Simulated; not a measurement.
# Mn4Sb4, revPBE: a self-consistent calculation at fixed positions

Program: an electronic-structure code (development build), plane waves with its own PAW datasets. The cell is a known structure type with other elements put in, at an estimated volume. It was generated, and needn't be a real material.

## Input

Lengths are in Å, energies in eV and positions fractional. Keys for the starting density, mixing and convergence are left out.

```yaml
crystal:
  lattice:
    - [5.117477, 0.0, 0.0]
    - [0.0, 5.117477, 0.0]
    - [0.0, 0.0, 5.117477]
  atoms:
    - { symbol: Mn, position: [0.138, 0.138, 0.138] }
    - { symbol: Mn, position: [0.362, 0.862, 0.638] }
    - { symbol: Mn, position: [0.638, 0.362, 0.862] }
    - { symbol: Mn, position: [0.862, 0.638, 0.362] }
    - { symbol: Sb, position: [0.846, 0.846, 0.846] }
    - { symbol: Sb, position: [0.654, 0.154, 0.346] }
    - { symbol: Sb, position: [0.346, 0.654, 0.154] }
    - { symbol: Sb, position: [0.154, 0.346, 0.654] }
kpoints:
  mp_grid: { grid: [4, 4, 4], shift: [0.5, 0.5, 0.5] }
magnetization:
  spin_polarized: false
scf:
  occupations: { method: methfessel_paxton, width: 0.0498 }
  lower_state_search: "off"
hamiltonian:
  pseudopotentials: { kind: paw }
  xc: revpbe
basis:
  ecutwfc: 420
```

## Result

- Free energy: -41567.8748 eV per cell, -5195.9843 eV per atom (its zero depends on the PAW datasets)
- Energy extrapolated to zero smearing: -41567.8755 eV per cell
- Valence electrons: 120
- k-points at the start of the run: 4
- Spin: not polarised

Electrons near each atom are the smooth valence density's integral over a sphere (radii in Å: Mn 1.40, Sb 1.40). The spheres may overlap, only waves up to 11 Å⁻¹ are summed, and the values aren't ionic charges.

| Atom | Electrons |
|---|---|
| Mn 1 | 14.59 |
| Mn 2 | 14.59 |
| Mn 3 | 14.59 |
| Mn 4 | 14.59 |
| Sb 5 | 13.30 |
| Sb 6 | 13.30 |
| Sb 7 | 13.30 |
| Sb 8 | 13.30 |

Long-wave Fourier components of the smooth valence density, as its integral over the cell times exp(-iG·r), in electrons:

| h k l | d, Å | Re | Im |
|---|---|---|---|
| 0 1 1 | 3.619 | 0.00 | -3.89 |
| 0 1 -1 | 3.619 | 0.00 | -3.89 |
| 1 0 1 | 3.619 | 0.00 | -3.89 |
| 1 0 -1 | 3.619 | 0.00 | 3.89 |
| 1 1 0 | 3.619 | 0.00 | -3.89 |
| 1 -1 0 | 3.619 | 0.00 | -3.89 |
| 1 1 1 | 2.955 | 17.6 | -1.27 |
| 1 1 -1 | 2.955 | 17.6 | 1.27 |
| 1 -1 1 | 2.955 | 17.6 | 1.27 |
| 1 -1 -1 | 2.955 | 17.6 | -1.27 |
| 0 0 2 | 2.559 | -16.9 | 0.00 |
| 0 2 0 | 2.559 | -16.9 | 0.00 |
| 2 0 0 | 2.559 | -16.9 | 0.00 |
| 0 1 2 | 2.289 | 0.00 | -7.19 |

This state isn't known to be the ground state.
